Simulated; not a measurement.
# Ru8Ge8Lu7, PBE: a self-consistent calculation at fixed positions

Program: an electronic-structure code (development build), plane waves with its own PAW datasets. The cell is a crystal's, with a point defect. It was generated, and needn't be a real material.

## Input

Lengths are in Å, energies in eV and positions fractional. Keys for the starting density, mixing and convergence are left out.

```yaml
crystal:
  lattice:
    - [7.010529, 4.23152, 0.059703]
    - [-6.960003, 4.150007, -0.081299]
    - [0.074954, -0.018521, 7.335685]
  atoms:
    - { symbol: Ru, position: [0.193981, 0.037059, 0.599583] }
    - { symbol: Ru, position: [0.717169, 0.517601, 0.580677] }
    - { symbol: Ru, position: [0.530197, 0.178077, 0.070042] }
    - { symbol: Ru, position: [0.042082, 0.738548, 0.067843] }
    - { symbol: Ru, position: [0.951858, 0.248664, 0.948339] }
    - { symbol: Ru, position: [0.469363, 0.803175, 0.925131] }
    - { symbol: Ru, position: [0.318013, 0.475907, 0.42802] }
    - { symbol: Ru, position: [0.789892, 0.97784, 0.443102] }
    - { symbol: Ge, position: [0.002522, 0.21997, 0.60106] }
    - { symbol: Ge, position: [0.540943, 0.736869, 0.597669] }
    - { symbol: Ge, position: [0.722685, 0.98768, 0.09884] }
    - { symbol: Ge, position: [0.193616, 0.490483, 0.119579] }
    - { symbol: Ge, position: [0.727573, 0.453408, 0.857503] }
    - { symbol: Ge, position: [0.246802, 0.966397, 0.868842] }
    - { symbol: Ge, position: [0.484802, 0.25828, 0.37578] }
    - { symbol: Ge, position: [0.968999, 0.782471, 0.349924] }
    - { symbol: Lu, position: [0.824149, 0.345308, 0.339243] }
    - { symbol: Lu, position: [0.363359, 0.880465, 0.325164] }
    - { symbol: Lu, position: [0.354204, 0.355779, 0.821086] }
    - { symbol: Lu, position: [0.897457, 0.867951, 0.826064] }
    - { symbol: Lu, position: [0.089507, 0.123827, 0.181406] }
    - { symbol: Lu, position: [0.614663, 0.666533, 0.192123] }
    - { symbol: Lu, position: [0.117321, 0.625249, 0.708084] }
kpoints:
  mp_grid: { grid: [3, 3, 3], shift: [0.5, 0.0, 0.5] }
magnetization:
  spin_polarized: false
scf:
  occupations: { method: methfessel_paxton, width: 0.0579 }
  lower_state_search: "off"
hamiltonian:
  pseudopotentials: { kind: paw }
  xc: pbe
basis:
  ecutwfc: 420
```

## Result

- Free energy: -184521.3034 eV per cell, -8022.6654 eV per atom (its zero depends on the PAW datasets)
- Energy extrapolated to zero smearing: -184521.3039 eV per cell
- Valence electrons: 415
- k-points at the start of the run: 14
- Spin: not polarised

Electrons near each atom are the smooth valence density's integral over a sphere (radii in Å: Ru 1.40, Ge 1.40, Lu 1.40). The spheres may overlap, only waves up to 11 Å⁻¹ are summed, and the values aren't ionic charges.

| Atom | Electrons |
|---|---|
| Ru 1 | 15.44 |
| Ru 2 | 15.48 |
| Ru 3 | 15.21 |
| Ru 4 | 15.45 |
| Ru 5 | 15.37 |
| Ru 6 | 15.18 |
| Ru 7 | 15.21 |
| Ru 8 | 15.44 |
| Ge 9 | 13.36 |
| Ge 10 | 13.31 |
| Ge 11 | 13.75 |
| Ge 12 | 13.23 |
| Ge 13 | 13.42 |
| Ge 14 | 13.79 |
| Ge 15 | 13.31 |
| Ge 16 | 13.40 |
| Lu 17 | 23.08 |
| Lu 18 | 22.95 |
| Lu 19 | 22.95 |
| Lu 20 | 23.20 |
| Lu 21 | 23.19 |
| Lu 22 | 23.15 |
| Lu 23 | 22.91 |

Long-wave Fourier components of the smooth valence density, as its integral over the cell times exp(-iG·r), in electrons:

| h k l | d, Å | Re | Im |
|---|---|---|---|
| 0 0 1 | 7.335 | 10.7 | -17.1 |
| 1 0 0 | 7.225 | 18.9 | -7.03 |
| 0 1 0 | 7.149 | 7.41 | 13.4 |
| 1 -1 0 | 6.984 | 26.7 | 2.29 |
| 1 0 1 | 5.162 | 24.4 | 14.9 |
| 0 1 -1 | 5.158 | 25.5 | 20.4 |
| 1 0 -1 | 5.132 | -16.3 | -23.6 |
| 1 -1 1 | 5.110 | 19.8 | 21.5 |
| 0 1 1 | 5.082 | 5.65 | -17.4 |
| 1 -1 -1 | 5.007 | -10.8 | -13.1 |
| 1 1 0 | 4.191 | 15.4 | -17.3 |
| 2 -1 0 | 4.091 | -2.85 | 5.12 |
| 1 -2 0 | 4.050 | 12.8 | 7.17 |
| 0 0 2 | 3.667 | -25.6 | 21.7 |

This state isn't known to be the ground state.
